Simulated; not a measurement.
# O8Zn2Ag4Ge2, PBE: a self-consistent calculation at fixed positions

Program: an electronic-structure code (development build), plane waves with its own PAW datasets. The cell is strained, with displaced atoms. It was generated, and needn't be a real material.

## Input

Lengths are in Å, energies in eV and positions fractional. Keys for the starting density, mixing and convergence are left out.

```yaml
crystal:
  lattice:
    - [7.222145, -0.006358, -0.026595]
    - [-0.005005, 5.65093, -0.025107]
    - [0.003404, -0.024638, 5.586769]
  atoms:
    - { symbol: O, position: [0.264069, 0.767834, 0.342255] }
    - { symbol: O, position: [0.759335, 0.212419, 0.828739] }
    - { symbol: Zn, position: [0.009127, 0.203994, 0.016572] }
    - { symbol: Zn, position: [0.49292, 0.808863, 0.500845] }
    - { symbol: O, position: [0.739486, 0.641598, 0.418357] }
    - { symbol: O, position: [0.237622, 0.356551, 0.93404] }
    - { symbol: O, position: [0.542867, 0.122872, 0.349111] }
    - { symbol: O, position: [0.047303, 0.874585, 0.908631] }
    - { symbol: Ag, position: [0.753982, 0.699636, 0.002143] }
    - { symbol: Ag, position: [0.251785, 0.293305, 0.494648] }
    - { symbol: Ge, position: [0.267796, 0.672307, 0.993228] }
    - { symbol: Ge, position: [0.763178, 0.31851, 0.477713] }
    - { symbol: O, position: [0.917082, 0.17781, 0.325639] }
    - { symbol: O, position: [0.427743, 0.829826, 0.820084] }
    - { symbol: Ag, position: [0.482932, 0.217437, 0.017979] }
    - { symbol: Ag, position: [0.992869, 0.820418, 0.504819] }
kpoints:
  mp_grid: { grid: [3, 3, 3], shift: [0.0, 0.0, 0.5] }
magnetization:
  spin_polarized: false
scf:
  occupations: { method: fermi_dirac }
  lower_state_search: "off"
hamiltonian:
  pseudopotentials: { kind: paw }
  xc: pbe
basis:
  ecutwfc: 420
```

## Result

- Free energy: -50121.1893 eV per cell, -3132.5743 eV per atom (its zero depends on the PAW datasets)
- Energy extrapolated to zero smearing: -50121.1616 eV per cell
- Valence electrons: 176
- k-points at the start of the run: 14
- Spin: not polarised

Electrons near each atom are the smooth valence density's integral over a sphere (radii in Å: O 0.95, Zn 1.40, Ag 1.40, Ge 1.40). The spheres may overlap, only waves up to 11 Å⁻¹ are summed, and the values aren't ionic charges.

| Atom | Electrons |
|---|---|
| O 1 | 5.60 |
| O 2 | 5.52 |
| Zn 3 | 11.91 |
| Zn 4 | 11.95 |
| O 5 | 5.64 |
| O 6 | 5.73 |
| O 7 | 5.64 |
| O 8 | 5.59 |
| Ag 9 | 17.82 |
| Ag 10 | 17.80 |
| Ge 11 | 13.83 |
| Ge 12 | 14.21 |
| O 13 | 5.88 |
| O 14 | 5.73 |
| Ag 15 | 18.36 |
| Ag 16 | 18.09 |

Long-wave Fourier components of the smooth valence density, as the integral over the cell of the density times exp(-iG·r), in electrons:

| h k l | d, Å | Re | Im |
|---|---|---|---|
| 1 0 0 | 7.222 | -0.37 | -1.92 |
| 0 1 0 | 5.651 | 5.08 | -1.96 |
| 0 0 1 | 5.587 | 1.06 | -6.00 |
| 1 -1 0 | 4.454 | 5.80 | -6.57 |
| 1 1 0 | 4.447 | -0.72 | 6.69 |
| 1 0 -1 | 4.426 | -12.1 | -2.53 |
| 1 0 1 | 4.412 | -5.09 | -1.58 |
| 0 1 -1 | 3.990 | 1.70 | -1.53 |
| 0 1 1 | 3.955 | -10.2 | -0.88 |
| 2 0 0 | 3.611 | -8.16 | 12.0 |
| 1 1 -1 | 3.494 | -1.15 | 4.76 |
| 1 -1 1 | 3.491 | -0.11 | 3.74 |
| 1 -1 -1 | 3.474 | 5.52 | 1.36 |
| 1 1 1 | 3.464 | -2.44 | 6.92 |

This state isn't known to be the ground state.
